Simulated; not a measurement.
# O8Fe4Mn2, a composed functional: a self-consistent calculation at fixed positions

Program: an electronic-structure code (development build), plane waves with its own PAW datasets. The cell matches entry 1528316 of the Crystallography Open Database, at 1.010 times its volume per atom.

## Input

Lengths are in Å, energies in eV and positions fractional. Keys for the starting density, mixing and convergence are left out.

```yaml
crystal:
  lattice:
    - [0.0, 4.263401, 4.263401]
    - [4.263401, 0.0, 4.263401]
    - [4.263401, 4.263401, 0.0]
  atoms:
    - { symbol: O, position: [0.2639, 0.2639, 0.2639] }
    - { symbol: O, position: [0.2917, 0.7361, 0.7361] }
    - { symbol: O, position: [0.2639, 0.2639, 0.7083] }
    - { symbol: O, position: [0.7361, 0.2917, 0.7361] }
    - { symbol: O, position: [0.7083, 0.2639, 0.2639] }
    - { symbol: O, position: [0.7361, 0.7361, 0.7361] }
    - { symbol: O, position: [0.2639, 0.7083, 0.2639] }
    - { symbol: O, position: [0.7361, 0.7361, 0.2917] }
    - { symbol: Fe, position: [0.5, 0.5, 0.5] }
    - { symbol: Fe, position: [0.0, 0.5, 0.5] }
    - { symbol: Fe, position: [0.5, 0.5, 0.0] }
    - { symbol: Fe, position: [0.5, 0.0, 0.5] }
    - { symbol: Mn, position: [0.125, 0.125, 0.125] }
    - { symbol: Mn, position: [0.875, 0.875, 0.875] }
kpoints:
  mp_grid: { grid: [4, 4, 4], shift: [0.0, 0.0, 0.0] }
magnetization:
  spin_polarized: false
scf:
  occupations: { method: gaussian, width: 0.0832 }
  lower_state_search: "off"
hamiltonian:
  pseudopotentials: { kind: paw }
  xc: { exchange: r2scan, correlation: pbesol }
basis:
  ecutwfc: 500
```

## Result

- Free energy: -30328.1726 eV per cell, -2166.2980 eV per atom (its zero depends on the PAW datasets)
- Energy extrapolated to zero smearing: -30328.1117 eV per cell
- Valence electrons: 142
- k-points at the start of the run: 8
- Spin: not polarised

Electrons near each atom are the smooth valence density's integral over a sphere (radii in Å: O 0.95, Fe 1.40, Mn 1.40). The spheres may overlap, only waves up to 11 Å⁻¹ are summed, and the values aren't ionic charges.

| Atom | Electrons |
|---|---|
| O 1 | 5.69 |
| O 2 | 5.69 |
| O 3 | 5.69 |
| O 4 | 5.69 |
| O 5 | 5.69 |
| O 6 | 5.69 |
| O 7 | 5.69 |
| O 8 | 5.69 |
| Fe 9 | 16.05 |
| Fe 10 | 16.05 |
| Fe 11 | 16.05 |
| Fe 12 | 16.05 |
| Mn 13 | 14.27 |
| Mn 14 | 14.27 |

Long-wave Fourier components of the smooth valence density, as its integral over the cell times exp(-iG·r), in electrons:

| h k l | d, Å | Re | Im |
|---|---|---|---|
| 0 0 1 | 4.923 | -15.3 | 0.00 |
| 0 1 0 | 4.923 | -15.3 | 0.00 |
| 1 0 0 | 4.923 | -15.3 | 0.00 |
| 1 1 1 | 4.923 | 15.3 | 0.00 |
| 0 1 -1 | 3.015 | 21.6 | 0.00 |
| 1 0 -1 | 3.015 | 21.6 | 0.00 |
| 1 1 2 | 3.015 | -21.6 | 0.00 |
| 1 -1 0 | 3.015 | 21.6 | 0.00 |
| 1 2 1 | 3.015 | -21.6 | 0.00 |
| 2 1 1 | 3.015 | -21.6 | 0.00 |
| 1 1 -1 | 2.571 | 32.5 | 0.00 |
| 1 2 0 | 2.571 | -32.5 | 0.00 |
| 2 1 0 | 2.571 | -32.5 | 0.00 |
| 2 2 1 | 2.571 | -32.5 | 0.00 |

This state isn't known to be the ground state.
